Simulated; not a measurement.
# NaS5Sn4, PBE: a self-consistent calculation at fixed positions

Program: an electronic-structure code (development build), plane waves with its own PAW datasets. The cell is a known structure type with other elements put in, at an estimated volume. It was generated, and needn't be a real material.

## Input

Lengths are in Å, energies in eV and positions fractional. Keys for the starting density, mixing and convergence are left out.

```yaml
crystal:
  lattice:
    - [5.030947, 0.0, 0.0]
    - [-2.515474, 4.356928, 0.0]
    - [-2.515474, 1.452309, 11.293814]
  atoms:
    - { symbol: Na, position: [0.499, 0.501, 0.497] }
    - { symbol: S, position: [0.591, 0.409, 0.773] }
    - { symbol: S, position: [0.939, 0.061, 0.817] }
    - { symbol: Sn, position: [0.7673, 0.2327, 0.3019] }
    - { symbol: Sn, position: [0.6785, 0.3215, 0.0355] }
    - { symbol: S, position: [0.855, 0.145, 0.565] }
    - { symbol: Sn, position: [0.2213, 0.7787, 0.6639] }
    - { symbol: S, position: [0.06, 0.94, 0.18] }
    - { symbol: Sn, position: [0.3137, 0.6863, 0.9411] }
    - { symbol: S, position: [0.138, 0.862, 0.414] }
kpoints:
  mp_grid: { grid: [4, 4, 2], shift: [0.0, 0.0, 0.5] }
magnetization:
  spin_polarized: false
scf:
  occupations: { method: fermi_dirac }
  lower_state_search: "off"
hamiltonian:
  pseudopotentials: { kind: paw }
  xc: pbe
basis:
  ecutwfc: 420
```

## Result

- Free energy: -30092.6491 eV per cell, -3009.2649 eV per atom (its zero depends on the PAW datasets)
- Energy extrapolated to zero smearing: -30092.5294 eV per cell
- Valence electrons: 95
- k-points at the start of the run: 10
- Spin: not polarised

Electrons near each atom are the smooth valence density's integral over a sphere (radii in Å: Na 1.40, S 1.32, Sn 1.40). The spheres may overlap, only waves up to 11 Å⁻¹ are summed, and the values aren't ionic charges.

| Atom | Electrons |
|---|---|
| Na 1 | 8.25 |
| S 2 | 5.04 |
| S 3 | 4.97 |
| Sn 4 | 11.93 |
| Sn 5 | 12.07 |
| S 6 | 5.13 |
| Sn 7 | 11.96 |
| S 8 | 5.03 |
| Sn 9 | 12.03 |
| S 10 | 5.13 |

Long-wave Fourier components of the smooth valence density, as its integral over the cell times exp(-iG·r), in electrons:

| h k l | d, Å | Re | Im |
|---|---|---|---|
| 0 0 1 | 11.294 | 1.07 | 5.55 |
| 0 0 2 | 5.647 | 7.26 | 1.78 |
| 1 0 0 | 4.321 | -3.73 | 2.21 |
| 1 -1 -1 | 4.321 | -3.73 | -2.21 |
| 0 1 0 | 4.321 | -3.73 | -2.21 |
| 1 0 -1 | 4.220 | -19.8 | 5.67 |
| 1 -1 0 | 4.220 | -19.8 | -5.67 |
| 0 1 1 | 4.220 | -19.8 | -5.67 |
| 1 0 1 | 3.874 | 12.1 | -1.18 |
| 1 -1 -2 | 3.874 | 12.1 | 1.18 |
| 0 1 -1 | 3.874 | 12.1 | 1.18 |
| 0 0 3 | 3.765 | 12.5 | 4.39 |
| 1 0 -2 | 3.665 | -11.5 | -0.72 |
| 1 -1 1 | 3.665 | -11.5 | 0.72 |

This state isn't known to be the ground state.
